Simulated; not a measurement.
# NiAs, PBE +U: a self-consistent calculation at fixed positions

Program: an electronic-structure code (development build), plane waves with its own PAW datasets. The cell is a known structure type with other elements put in, at an estimated volume. It was generated, and needn't be a real material.

## Input

Lengths are in Å, energies in eV and positions fractional. Keys for the starting density, mixing and convergence are left out.

```yaml
crystal:
  lattice:
    - [0.0, 2.50435497, 2.50435497]
    - [2.50435497, 0.0, 2.50435497]
    - [2.50435497, 2.50435497, 0.0]
  atoms:
    - { symbol: Ni, position: [0.0, 0.0, 0.0], spin: 3.0 }
    - { symbol: As, position: [0.5, 0.5, 0.5] }
kpoints:
  mp_grid: { grid: [6, 6, 6], shift: [0.0, 0.0, 0.0] }
magnetization:
  spin_polarized: true
scf:
  occupations: { method: fermi_dirac }
hamiltonian:
  pseudopotentials: { kind: paw }
  xc: pbe
  hubbard:
    projectors: all-electron-ortho-atomic
    sites: [{ species: Ni, l: d, u_eff: 5.69 }]
basis:
  ecutwfc: 420
```

## Result

- Free energy: -10693.4568 eV per cell, -5346.7284 eV per atom (its zero depends on the PAW datasets)
- Energy extrapolated to zero smearing: -10693.4415 eV per cell
- Valence electrons: 33
- k-points at the start of the run: 112 (the crystal's symmetry wasn't imposed)
- Spin: collinear
- Total spin moment of the cell: about 0.6 μB

Electrons near each atom are the smooth valence density's integral over a sphere (radii in Å: Ni 1.38, As 1.40). The spheres may overlap, only waves up to 11 Å⁻¹ are summed, and the values aren't ionic charges. The spin moments are the program's own, from other spheres that don't overlap.

| Atom | Electrons | Spin moment, μB |
|---|---|---|
| Ni 1 | 17.70 | 0.74 |
| As 2 | 14.10 | -0.11 |

Eigenvalues of the Hubbard occupation matrices (spin up; spin down):

- Ni 1 3d: 0.90 0.94 0.98 0.98 0.98; 0.29 0.81 0.98 0.98 0.98

Long-wave Fourier components of the smooth valence density, as the integral over the cell of the density times exp(-iG·r), in electrons:

| h k l | d, Å | Re | Im |
|---|---|---|---|
| 0 0 1 | 2.892 | 3.61 | 0.00 |
| 0 1 0 | 2.892 | 3.61 | 0.00 |
| 1 0 0 | 2.892 | 3.61 | 0.00 |
| 1 1 1 | 2.892 | 3.61 | 0.00 |
| 0 1 1 | 2.504 | 21.1 | 0.00 |
| 1 0 1 | 2.504 | 21.1 | 0.00 |
| 1 1 0 | 2.504 | 21.1 | 0.00 |
| 0 1 -1 | 1.771 | 15.7 | 0.00 |
| 1 0 -1 | 1.771 | 15.7 | 0.00 |
| 1 1 2 | 1.771 | 15.7 | 0.00 |
| 1 -1 0 | 1.771 | 15.7 | 0.00 |
| 1 2 1 | 1.771 | 15.7 | 0.00 |
| 2 1 1 | 1.771 | 15.7 | 0.00 |
| 0 1 2 | 1.510 | 2.69 | 0.00 |

This state isn't known to be the ground state.
